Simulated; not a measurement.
# Li3PrBi2, PBE with spin-orbit coupling: a self-consistent calculation at fixed positions

Program: an electronic-structure code (development build), plane waves with its own PAW datasets. The cell is strained, with displaced atoms. It was generated, and needn't be a real material.

## Input

Lengths are in Å, energies in eV and positions fractional. Keys for the starting density, mixing and convergence are left out.

```yaml
crystal:
  lattice:
    - [2.306354, 3.879768, 0.000627]
    - [-2.313364, 3.883816, -0.019746]
    - [0.032455, -0.017585, 7.281298]
  atoms:
    - { symbol: Li, position: [0.34403, 0.322541, 0.631619] }
    - { symbol: Li, position: [0.667934, 0.660249, 0.363407] }
    - { symbol: Li, position: [0.994659, 0.001817, 0.499013] }
    - { symbol: Pr, position: [0.008734, 0.996378, 0.009936], spin: 2, spin_axis: [0.66639, -0.08173, -0.74111] }
    - { symbol: Bi, position: [0.331705, 0.347843, 0.250147] }
    - { symbol: Bi, position: [0.665907, 0.682307, 0.74635] }
kpoints:
  mp_grid: { grid: [5, 5, 3], shift: [0.5, 0.5, 0.0] }
magnetization:
  noncollinear: true
  spin_orbit: true
scf:
  occupations: { method: gaussian, width: 0.0299 }
hamiltonian:
  pseudopotentials: { kind: paw_fr }
  xc: pbe
basis:
  ecutwfc: 420
```

## Result

- Free energy: -32435.8709 eV per cell, -5405.9785 eV per atom (its zero depends on the PAW datasets)
- Energy extrapolated to zero smearing: -32435.8694 eV per cell
- Valence electrons: 52
- k-points at the start of the run: 75
- Spin: spinor wavefunctions
- Total spin moment of the cell: about (0.7, -0.9, -1.6) μB

Electrons near each atom are the smooth valence density's integral over a sphere (radii in Å: Li 1.40, Pr 1.40, Bi 1.40). The spheres may overlap, only waves up to 11 Å⁻¹ are summed, and the values aren't ionic charges. The spin moments are the program's own, under a smooth weight round each atom that overlaps its neighbours', so an atom can show some of a neighbour's spin and they needn't add up to the total.

| Atom | Electrons | Spin moment (x, y, z), μB |
|---|---|---|
| Li 1 | 2.85 | 0.00, 0.00, 0.01 |
| Li 2 | 2.88 | 0.00, 0.00, 0.01 |
| Li 3 | 2.60 | 0.00, 0.00, 0.00 |
| Pr 4 | 10.45 | 0.63, -0.82, -1.50 |
| Bi 5 | 13.14 | -0.01, 0.01, 0.01 |
| Bi 6 | 13.10 | -0.01, 0.01, 0.02 |

Long-wave Fourier components of the smooth valence density, as its integral over the cell times exp(-iG·r), in electrons:

| h k l | d, Å | Re | Im |
|---|---|---|---|
| 0 0 1 | 7.281 | 4.43 | -0.75 |
| 0 1 0 | 3.973 | -2.40 | 1.01 |
| 1 0 0 | 3.967 | -2.64 | -0.34 |
| 1 1 0 | 3.882 | -2.56 | 0.66 |
| 0 0 2 | 3.640 | -10.6 | -1.30 |
| 0 1 -1 | 3.502 | 19.6 | -1.16 |
| 1 0 1 | 3.491 | -7.19 | -1.27 |
| 1 0 -1 | 3.476 | 19.7 | 0.00 |
| 0 1 1 | 3.473 | -7.12 | 1.35 |
| 1 1 -1 | 3.432 | -6.91 | 1.71 |
| 1 1 1 | 3.418 | 19.0 | -1.93 |
| 0 1 -2 | 2.698 | 16.3 | -0.02 |
| 1 0 2 | 2.689 | 10.8 | -0.55 |
| 1 0 -2 | 2.675 | 16.2 | 0.08 |

This state isn't known to be the ground state. An open f shell has many self-consistent states, and a run often ends in a higher one.
